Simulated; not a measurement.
# RbZn4As3, PBE: a self-consistent calculation at fixed positions

Program: an electronic-structure code (development build), plane waves with its own PAW datasets. The cell is a known structure type with other elements put in, then strained and with its atoms displaced. It was generated, and needn't be a real material.

## Input

Lengths are in Å, energies in eV and positions fractional. Keys for the starting density, mixing and convergence are left out.

```yaml
crystal:
  lattice:
    - [4.297805, 0.024217, -0.06507]
    - [-2.127929, 3.71341, -0.126228]
    - [-0.197265, -3.000043, 11.925502]
  atoms:
    - { symbol: Rb, position: [0.448994, 0.917998, 0.518161] }
    - { symbol: Zn, position: [0.291523, 0.604039, 0.900834] }
    - { symbol: Zn, position: [0.636243, 0.372752, 0.096884] }
    - { symbol: Zn, position: [0.057276, 0.181341, 0.243118] }
    - { symbol: Zn, position: [0.906908, 0.785686, 0.735827] }
    - { symbol: As, position: [0.272169, 0.467669, 0.703038] }
    - { symbol: As, position: [0.737489, 0.559776, 0.327378] }
    - { symbol: As, position: [0.001568, 0.029501, 0.982604] }
kpoints:
  mp_grid: { grid: [5, 5, 2], shift: [0.0, 0.0, 0.5] }
magnetization:
  spin_polarized: false
scf:
  occupations: { method: fermi_dirac }
  lower_state_search: "off"
hamiltonian:
  pseudopotentials: { kind: paw }
  xc: pbe
basis:
  ecutwfc: 420
```

## Result

- Free energy: -31113.0099 eV per cell, -3889.1262 eV per atom (its zero depends on the PAW datasets)
- Energy extrapolated to zero smearing: -31112.9935 eV per cell
- Valence electrons: 102
- k-points at the start of the run: 25
- Spin: not polarised

Electrons near each atom are the smooth valence density's integral over a sphere (radii in Å: Rb 1.40, Zn 1.40, As 1.40). The spheres may overlap, only waves up to 11 Å⁻¹ are summed, and the values aren't ionic charges.

| Atom | Electrons |
|---|---|
| Rb 1 | 7.53 |
| Zn 2 | 11.23 |
| Zn 3 | 11.00 |
| Zn 4 | 11.04 |
| Zn 5 | 11.25 |
| As 6 | 14.25 |
| As 7 | 13.97 |
| As 8 | 14.05 |

Long-wave Fourier components of the smooth valence density, as its integral over the cell times exp(-iG·r), in electrons:

| h k l | d, Å | Re | Im |
|---|---|---|---|
| 0 0 1 | 11.783 | 13.5 | 3.68 |
| 0 0 2 | 5.891 | -13.0 | 2.21 |
| 0 0 3 | 3.928 | 22.8 | -0.30 |
| 0 1 -1 | 3.728 | 22.2 | -6.00 |
| 1 0 -1 | 3.706 | -12.1 | -3.70 |
| 1 0 0 | 3.687 | 11.9 | -1.90 |
| 1 -1 0 | 3.678 | 23.8 | 3.00 |
| 1 -1 1 | 3.638 | -8.09 | 1.21 |
| 0 1 0 | 3.574 | -13.8 | 1.88 |
| 0 1 -2 | 3.535 | 33.7 | 1.66 |
| 1 0 -2 | 3.401 | -10.3 | -5.67 |
| 1 -1 -1 | 3.396 | 24.6 | 4.29 |
| 1 0 1 | 3.357 | 29.9 | -1.53 |
| 1 -1 2 | 3.304 | -16.9 | 0.11 |

This state isn't known to be the ground state.
